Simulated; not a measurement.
# H8Co2Mg4, a composed functional: a self-consistent calculation at fixed positions

Program: an electronic-structure code (development build), plane waves with its own PAW datasets. The cell is a known structure type with other elements put in, then strained and with its atoms displaced. It was generated, and needn't be a real material.

## Input

Lengths are in Å, energies in eV and positions fractional. Keys for the starting density, mixing and convergence are left out.

```yaml
crystal:
  lattice:
    - [3.229446, 3.195478, 0.070481]
    - [3.219268, -3.185167, -0.000137]
    - [0.297895, -0.072005, -6.554157]
  atoms:
    - { symbol: H, position: [0.276459, 0.275179, 0.518437] }
    - { symbol: H, position: [0.741815, 0.731556, 0.455872] }
    - { symbol: Co, position: [0.01551, 0.976435, 0.011362] }
    - { symbol: H, position: [0.260412, 0.251309, 0.885754] }
    - { symbol: H, position: [0.716774, 0.748776, 0.115277] }
    - { symbol: H, position: [0.421406, 0.440017, 0.297946] }
    - { symbol: H, position: [0.585687, 0.597184, 0.698913] }
    - { symbol: H, position: [0.208725, 0.776656, 0.008278] }
    - { symbol: H, position: [0.817903, 0.190435, 0.990358] }
    - { symbol: Co, position: [0.500638, 0.487396, 0.501601] }
    - { symbol: Mg, position: [0.601675, 0.99507, 0.736663] }
    - { symbol: Mg, position: [0.968161, 0.427992, 0.259201] }
    - { symbol: Mg, position: [0.394973, 0.954699, 0.225882] }
    - { symbol: Mg, position: [0.01804, 0.568037, 0.742125] }
kpoints:
  mp_grid: { grid: [4, 4, 3], shift: [0.5, 0.0, 0.0] }
magnetization:
  spin_polarized: false
scf:
  occupations: { method: fermi_dirac }
  lower_state_search: "off"
hamiltonian:
  pseudopotentials: { kind: paw }
  xc: { exchange: r2scan, correlation: pbesol }
basis:
  ecutwfc: 500
```

## Result

- Free energy: -18113.0550 eV per cell, -1293.7896 eV per atom (its zero depends on the PAW datasets)
- Energy extrapolated to zero smearing: -18113.0218 eV per cell
- Valence electrons: 82
- k-points at the start of the run: 24
- Spin: not polarised

Electrons near each atom are the smooth valence density's integral over a sphere (radii in Å: H 0.66, Co 1.39, Mg 1.40). The spheres may overlap, only waves up to 11 Å⁻¹ are summed, and the values aren't ionic charges.

| Atom | Electrons |
|---|---|
| H 1 | 0.79 |
| H 2 | 0.71 |
| Co 3 | 17.74 |
| H 4 | 0.64 |
| H 5 | 0.68 |
| H 6 | 0.80 |
| H 7 | 0.80 |
| H 8 | 0.97 |
| H 9 | 0.87 |
| Co 10 | 17.75 |
| Mg 11 | 8.98 |
| Mg 12 | 8.94 |
| Mg 13 | 9.16 |
| Mg 14 | 8.97 |

Long-wave Fourier components of the smooth valence density, as its integral over the cell times exp(-iG·r), in electrons:

| h k l | d, Å | Re | Im |
|---|---|---|---|
| 0 0 1 | 6.556 | 0.47 | -1.06 |
| 1 0 0 | 4.543 | 1.82 | -0.85 |
| 0 1 0 | 4.525 | -0.10 | 3.65 |
| 0 1 1 | 3.796 | 26.5 | 2.80 |
| 1 0 1 | 3.749 | 21.2 | -3.75 |
| 1 0 -1 | 3.719 | 34.1 | -1.55 |
| 0 1 -1 | 3.656 | 33.5 | 4.28 |
| 0 0 2 | 3.278 | -0.70 | -5.29 |
| 1 1 0 | 3.223 | 3.47 | -0.84 |
| 1 -1 0 | 3.190 | 2.63 | -2.47 |
| 1 1 1 | 2.933 | -14.6 | -4.51 |
| 1 -1 -1 | 2.893 | 1.06 | -2.73 |
| 1 1 -1 | 2.853 | 18.3 | 1.35 |
| 1 -1 1 | 2.844 | -5.00 | -2.15 |

This state isn't known to be the ground state.
